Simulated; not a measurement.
# Al11Mn4, PBE: a self-consistent calculation at fixed positions

Program: an electronic-structure code (development build), plane waves with its own PAW datasets. The cell is strained, with displaced atoms. It was generated, and needn't be a real material.

## Input

Lengths are in Å, energies in eV and positions fractional. Keys for the starting density, mixing and convergence are left out.

```yaml
crystal:
  lattice:
    - [5.049406, -0.014747, 0.034731]
    - [-2.314172, 8.488996, -0.011153]
    - [-0.875278, -0.18066, 4.947577]
  atoms:
    - { symbol: Al, position: [0.737008, 0.356419, 0.192876] }
    - { symbol: Al, position: [0.273755, 0.635903, 0.823561] }
    - { symbol: Al, position: [0.983697, 0.990452, 0.062456] }
    - { symbol: Al, position: [0.852219, 0.108887, 0.448085] }
    - { symbol: Al, position: [0.074029, 0.848742, 0.498163] }
    - { symbol: Mn, position: [0.844515, 0.410155, 0.679614] }
    - { symbol: Mn, position: [0.203751, 0.601184, 0.283683] }
    - { symbol: Al, position: [0.240745, 0.366718, 0.036629] }
    - { symbol: Al, position: [0.846625, 0.686684, 0.910538] }
    - { symbol: Al, position: [0.544304, 0.092926, 0.834042] }
    - { symbol: Al, position: [0.436118, 0.858079, 0.155715] }
    - { symbol: Mn, position: [0.370808, 0.130602, 0.327809] }
    - { symbol: Mn, position: [0.611939, 0.842734, 0.708306] }
    - { symbol: Al, position: [0.32505, 0.359834, 0.596208] }
    - { symbol: Al, position: [0.691115, 0.624376, 0.455198] }
kpoints:
  mp_grid: { grid: [4, 2, 4], shift: [0.5, 0.5, 0.5] }
magnetization:
  spin_polarized: false
scf:
  occupations: { method: methfessel_paxton, width: 0.0212 }
  lower_state_search: "off"
hamiltonian:
  pseudopotentials: { kind: paw }
  xc: pbe
basis:
  ecutwfc: 420
```

## Result

- Free energy: -21507.6454 eV per cell, -1433.8430 eV per atom (its zero depends on the PAW datasets)
- Energy extrapolated to zero smearing: -21507.6454 eV per cell
- Valence electrons: 93
- k-points at the start of the run: 16
- Spin: not polarised

Electrons near each atom are the smooth valence density's integral over a sphere (radii in Å: Al 1.40, Mn 1.40). The spheres may overlap, only waves up to 11 Å⁻¹ are summed, and the values aren't ionic charges.

| Atom | Electrons |
|---|---|
| Al 1 | 2.37 |
| Al 2 | 2.78 |
| Al 3 | 2.58 |
| Al 4 | 2.32 |
| Al 5 | 2.39 |
| Mn 6 | 14.77 |
| Mn 7 | 14.87 |
| Al 8 | 2.47 |
| Al 9 | 2.71 |
| Al 10 | 2.26 |
| Al 11 | 2.48 |
| Mn 12 | 14.91 |
| Mn 13 | 15.17 |
| Al 14 | 2.44 |
| Al 15 | 2.69 |

Long-wave Fourier components of the smooth valence density, as its integral over the cell times exp(-iG·r), in electrons:

| h k l | d, Å | Re | Im |
|---|---|---|---|
| 0 1 0 | 8.477 | -5.65 | 3.70 |
| 0 0 1 | 4.954 | -16.3 | -0.06 |
| 1 0 0 | 4.796 | -7.60 | -2.40 |
| 1 -1 0 | 4.756 | -18.0 | 2.52 |
| 0 1 -1 | 4.346 | 6.70 | 4.60 |
| 0 2 0 | 4.238 | 2.69 | -1.14 |
| 0 1 1 | 4.211 | -4.51 | 1.50 |
| 1 0 -1 | 3.784 | 35.6 | -1.28 |
| 1 1 0 | 3.764 | -18.5 | -2.35 |
| 1 -1 -1 | 3.719 | 15.0 | 3.35 |
| 1 -2 0 | 3.707 | 40.0 | -3.90 |
| 0 2 -1 | 3.280 | 35.9 | 3.67 |
| 1 1 -1 | 3.241 | -14.8 | 9.15 |
| 1 -1 1 | 3.201 | -5.31 | 3.57 |

This state isn't known to be the ground state.
